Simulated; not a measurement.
# Cr8Ta4, r2SCAN: a self-consistent calculation at fixed positions

Program: an electronic-structure code (development build), plane waves with its own PAW datasets. The cell is strained, with displaced atoms. It was generated, and needn't be a real material.

## Input

Lengths are in Å, energies in eV and positions fractional. Keys for the starting density, mixing and convergence are left out.

```yaml
crystal:
  lattice:
    - [5.058964, 0.008244, 0.004164]
    - [-2.522343, 4.394452, -0.040901]
    - [0.006816, -0.073376, 8.299088]
  atoms:
    - { symbol: Cr, position: [0.831068, 0.641681, 0.241136] }
    - { symbol: Cr, position: [0.199614, 0.889523, 0.740367] }
    - { symbol: Cr, position: [0.319894, 0.149737, 0.269754] }
    - { symbol: Cr, position: [0.187022, 0.326837, 0.76426] }
    - { symbol: Cr, position: [0.84993, 0.200796, 0.248542] }
    - { symbol: Cr, position: [0.6544, 0.809034, 0.757708] }
    - { symbol: Ta, position: [0.331583, 0.65197, 0.061412] }
    - { symbol: Ta, position: [0.700002, 0.392228, 0.541075] }
    - { symbol: Ta, position: [0.338588, 0.663012, 0.435255] }
    - { symbol: Ta, position: [0.673366, 0.373215, 0.942101] }
    - { symbol: Cr, position: [0.992624, 0.035075, 0.991575] }
    - { symbol: Cr, position: [0.054951, 0.028083, 0.52191] }
kpoints:
  mp_grid: { grid: [4, 4, 2], shift: [0.0, 0.0, 0.0] }
magnetization:
  spin_polarized: false
scf:
  occupations: { method: fermi_dirac }
  lower_state_search: "off"
hamiltonian:
  pseudopotentials: { kind: paw }
  xc: r2scan
basis:
  ecutwfc: 500
```

## Result

- Free energy: -66834.6854 eV per cell, -5569.5571 eV per atom (its zero depends on the PAW datasets)
- Energy extrapolated to zero smearing: -66834.4885 eV per cell
- Valence electrons: 164
- k-points at the start of the run: 20
- Spin: not polarised

Electrons near each atom are the smooth valence density's integral over a sphere (radii in Å: Cr 1.40, Ta 1.40). The spheres may overlap, only waves up to 11 Å⁻¹ are summed, and the values aren't ionic charges.

| Atom | Electrons |
|---|---|
| Cr 1 | 13.70 |
| Cr 2 | 13.83 |
| Cr 3 | 13.65 |
| Cr 4 | 13.91 |
| Cr 5 | 13.69 |
| Cr 6 | 13.67 |
| Ta 7 | 11.03 |
| Ta 8 | 11.07 |
| Ta 9 | 11.03 |
| Ta 10 | 11.05 |
| Cr 11 | 13.71 |
| Cr 12 | 13.83 |

Long-wave Fourier components of the smooth valence density, as its integral over the cell times exp(-iG·r), in electrons:

| h k l | d, Å | Re | Im |
|---|---|---|---|
| 0 0 1 | 8.298 | 0.06 | 0.64 |
| 0 1 0 | 4.398 | 9.30 | -4.90 |
| 1 0 0 | 4.392 | 14.7 | -5.39 |
| 1 -1 0 | 4.379 | 20.7 | -3.57 |
| 0 0 2 | 4.149 | -17.7 | 2.98 |
| 0 1 -1 | 3.915 | 7.23 | -6.91 |
| 1 0 -1 | 3.893 | -9.43 | 7.61 |
| 1 -1 1 | 3.889 | -6.03 | 17.0 |
| 1 0 1 | 3.870 | 10.7 | 2.71 |
| 0 1 1 | 3.858 | -10.4 | 5.69 |
| 1 -1 -1 | 3.857 | 8.34 | -2.01 |
| 0 1 -2 | 3.045 | -8.07 | 0.83 |
| 1 -1 2 | 3.027 | -1.28 | 3.05 |
| 1 0 -2 | 3.027 | 0.55 | 6.02 |

This state isn't known to be the ground state.
